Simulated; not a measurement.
# O6CdV2, PBE: a self-consistent calculation at fixed positions

Program: an electronic-structure code (development build), plane waves with its own PAW datasets. The cell matches entry 1527174 of the Crystallography Open Database, at 1.030 times its volume per atom.

## Input

Lengths are in Å, energies in eV and positions fractional. Keys for the starting density, mixing and convergence are left out.

```yaml
crystal:
  lattice:
    - [0.0, 3.603811, 0.0]
    - [4.726467, -1.801905, 0.0]
    - [2.640993, 0.0, -6.536695]
  atoms:
    - { symbol: O, position: [0.306, 0.612, 0.5623] }
    - { symbol: O, position: [0.694, 0.388, 0.4377] }
    - { symbol: Cd, position: [0.0, 0.0, 0.0] }
    - { symbol: V, position: [0.188, 0.376, 0.3603] }
    - { symbol: V, position: [0.812, 0.624, 0.6397] }
    - { symbol: O, position: [0.331, 0.662, 0.1265] }
    - { symbol: O, position: [0.669, 0.338, 0.8735] }
    - { symbol: O, position: [0.027, 0.054, 0.3024] }
    - { symbol: O, position: [0.973, 0.946, 0.6976] }
kpoints:
  mp_grid: { grid: [5, 4, 3], shift: [0.5, 0.0, 0.5] }
magnetization:
  spin_polarized: false
scf:
  occupations: { method: fermi_dirac }
  lower_state_search: "off"
hamiltonian:
  pseudopotentials: { kind: paw }
  xc: pbe
basis:
  ecutwfc: 420
```

## Result

- Free energy: -17487.7711 eV per cell, -1943.0857 eV per atom (its zero depends on the PAW datasets)
- Energy extrapolated to zero smearing: -17487.7711 eV per cell
- Valence electrons: 82
- k-points at the start of the run: 31
- Spin: not polarised

Electrons near each atom are the smooth valence density's integral over a sphere (radii in Å: O 0.95, Cd 1.40, V 1.40). The spheres may overlap, only waves up to 11 Å⁻¹ are summed, and the values aren't ionic charges.

| Atom | Electrons |
|---|---|
| O 1 | 5.73 |
| O 2 | 5.73 |
| Cd 3 | 18.60 |
| V 4 | 14.00 |
| V 5 | 14.00 |
| O 6 | 5.67 |
| O 7 | 5.67 |
| O 8 | 5.66 |
| O 9 | 5.66 |

Long-wave Fourier components of the smooth valence density, as its integral over the cell times exp(-iG·r), in electrons:

| h k l | d, Å | Re | Im |
|---|---|---|---|
| 0 0 1 | 6.537 | -2.81 | 0.00 |
| 0 1 1 | 4.503 | 15.3 | 0.00 |
| 0 1 0 | 4.382 | -1.71 | 0.00 |
| 1 0 0 | 3.333 | 22.3 | 0.00 |
| 1 -1 0 | 3.333 | 22.3 | 0.00 |
| 0 1 2 | 3.272 | 30.5 | 0.00 |
| 0 0 2 | 3.268 | 9.93 | 0.00 |
| 1 0 1 | 3.157 | -9.23 | 0.00 |
| 1 -1 -1 | 3.157 | -9.23 | 0.00 |
| 0 1 -1 | 3.137 | 30.3 | 0.00 |
| 1 0 -1 | 2.812 | 21.0 | 0.00 |
| 1 -1 1 | 2.812 | 21.0 | 0.00 |
| 1 0 2 | 2.520 | 4.62 | 0.00 |
| 1 -1 -2 | 2.520 | 4.62 | 0.00 |

This state isn't known to be the ground state.
